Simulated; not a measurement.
# N2Er2, PBE: a self-consistent calculation at fixed positions

Program: an electronic-structure code (development build), plane waves with its own PAW datasets. The cell is a known structure type with other elements put in, then strained and with its atoms displaced. It was generated, and needn't be a real material.

## Input

Lengths are in Å, energies in eV and positions fractional. Keys for the starting density, mixing and convergence are left out.

```yaml
crystal:
  lattice:
    - [3.353511, -0.00467, 0.020056]
    - [-1.680799, 2.85826, -0.00986]
    - [0.037436, 0.000363, 6.127378]
  atoms:
    - { symbol: "N", position: [0.016739, 0.003564, 0.994596] }
    - { symbol: "N", position: [0.007964, 0.9962, 0.505889] }
    - { symbol: Er, position: [0.349231, 0.683608, 0.24613] }
    - { symbol: Er, position: [0.646839, 0.345471, 0.7498] }
kpoints:
  mp_grid: { grid: [6, 6, 3], shift: [0.0, 0.0, 0.0] }
magnetization:
  spin_polarized: false
scf:
  occupations: { method: fermi_dirac }
  lower_state_search: "off"
hamiltonian:
  pseudopotentials: { kind: paw }
  xc: pbe
basis:
  ecutwfc: 420
```

## Result

- Free energy: -24944.5809 eV per cell, -6236.1452 eV per atom (its zero depends on the PAW datasets)
- Energy extrapolated to zero smearing: -24944.1217 eV per cell
- Valence electrons: 54
- k-points at the start of the run: 56
- Spin: not polarised

Electrons near each atom are the smooth valence density's integral over a sphere (radii in Å: N 1.02, Er 1.40). The spheres may overlap, only waves up to 11 Å⁻¹ are summed, and the values aren't ionic charges.

| Atom | Electrons |
|---|---|
| N 1 | 4.76 |
| N 2 | 4.74 |
| Er 3 | 20.10 |
| Er 4 | 20.16 |

Long-wave Fourier components of the smooth valence density, as its integral over the cell times exp(-iG·r), in electrons:

| h k l | d, Å | Re | Im |
|---|---|---|---|
| 0 0 1 | 6.127 | 0.45 | 0.34 |
| 0 0 2 | 3.063 | -22.2 | -0.78 |
| 1 -1 0 | 2.895 | -4.90 | -1.76 |
| 1 0 0 | 2.888 | -10.1 | -0.75 |
| 0 1 0 | 2.856 | -6.93 | 1.27 |
| 1 -1 1 | 2.628 | 23.9 | 2.96 |
| 1 0 1 | 2.623 | -21.5 | -0.48 |
| 1 -1 -1 | 2.607 | -24.1 | -2.42 |
| 1 0 -1 | 2.602 | 21.0 | -0.40 |
| 0 1 1 | 2.589 | 22.7 | -1.71 |
| 0 1 -1 | 2.588 | -22.9 | 2.03 |
| 1 -1 2 | 2.115 | 13.8 | 0.83 |
| 1 0 2 | 2.113 | 16.9 | 0.12 |
| 1 -1 -2 | 2.094 | 12.7 | 0.31 |

This state isn't known to be the ground state.
